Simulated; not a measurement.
# Zn2W2O8, PBEsol: a self-consistent calculation at fixed positions

Program: an electronic-structure code (development build), plane waves with its own PAW datasets. The cell is strained, with displaced atoms. It was generated, and needn't be a real material.

## Input

Lengths are in Å, energies in eV and positions fractional. Keys for the starting density, mixing and convergence are left out.

```yaml
crystal:
  lattice:
    - [4.60356664, 0.05932053, -0.01341636]
    - [0.07230547, 5.68989123, 0.05953076]
    - [-0.06743672, 0.05058396, 4.91672419]
  atoms:
    - { symbol: Zn, position: [0.51348626, 0.70643913, 0.24790175] }
    - { symbol: Zn, position: [0.49337241, 0.32019792, 0.75533711] }
    - { symbol: W, position: [0.99479065, 0.18953494, 0.25323805] }
    - { symbol: W, position: [0.99472907, 0.81982387, 0.75169517] }
    - { symbol: O, position: [0.23801457, 0.35114652, 0.39822432] }
    - { symbol: O, position: [0.76208012, 0.35535661, 0.11925604] }
    - { symbol: O, position: [0.76544107, 0.63759312, 0.61882913] }
    - { symbol: O, position: [0.23186825, 0.64345016, 0.89272114] }
    - { symbol: O, position: [0.19555806, 0.88296066, 0.46737756] }
    - { symbol: O, position: [0.80299777, 0.89158249, 0.02314612] }
    - { symbol: O, position: [0.80574415, 0.11154367, 0.51895628] }
    - { symbol: O, position: [0.18607615, 0.10222536, 0.98254966] }
kpoints:
  mp_grid: { grid: [4, 3, 4], shift: [0.0, 0.5, 0.5] }
magnetization:
  spin_polarized: false
scf:
  occupations: { method: fermi_dirac }
  lower_state_search: "off"
hamiltonian:
  pseudopotentials: { kind: paw }
  xc: pbesol
basis:
  ecutwfc: 420
```

## Result

- Free energy: -31555.4460 eV per cell, -2629.6205 eV per atom (its zero depends on the PAW datasets)
- Energy extrapolated to zero smearing: -31555.4460 eV per cell
- Valence electrons: 100
- k-points at the start of the run: 24
- Spin: not polarised

Electrons near each atom are the smooth valence density's integral over a sphere (radii in Å: Zn 1.40, W 1.40, O 0.95). The spheres may overlap, only waves up to 11 Å⁻¹ are summed, and the values aren't ionic charges.

| Atom | Electrons |
|---|---|
| Zn 1 | 11.16 |
| Zn 2 | 11.07 |
| W 3 | 16.64 |
| W 4 | 16.09 |
| O 5 | 5.98 |
| O 6 | 6.17 |
| O 7 | 5.97 |
| O 8 | 6.03 |
| O 9 | 5.95 |
| O 10 | 6.02 |
| O 11 | 6.06 |
| O 12 | 5.99 |

Long-wave Fourier components of the smooth valence density, as its integral over the cell times exp(-iG·r), in electrons:

| h k l | d, Å | Re | Im |
|---|---|---|---|
| 0 1 0 | 5.688 | 5.01 | 0.40 |
| 0 0 1 | 4.916 | 0.26 | -0.54 |
| 1 0 0 | 4.602 | 9.79 | 1.14 |
| 0 1 1 | 3.758 | -6.96 | -0.94 |
| 0 1 -1 | 3.681 | 7.40 | 2.44 |
| 1 1 0 | 3.624 | 16.7 | -0.64 |
| 1 -1 0 | 3.533 | 17.7 | 0.62 |
| 1 0 -1 | 3.388 | -1.14 | 0.17 |
| 1 0 1 | 3.331 | 0.67 | 0.17 |
| 1 1 -1 | 2.917 | 29.3 | -0.59 |
| 1 1 1 | 2.917 | -28.6 | 1.14 |
| 1 -1 -1 | 2.905 | -27.4 | -2.33 |
| 0 2 0 | 2.844 | -22.3 | 2.54 |
| 1 -1 1 | 2.834 | 27.5 | 1.66 |

This state isn't known to be the ground state.
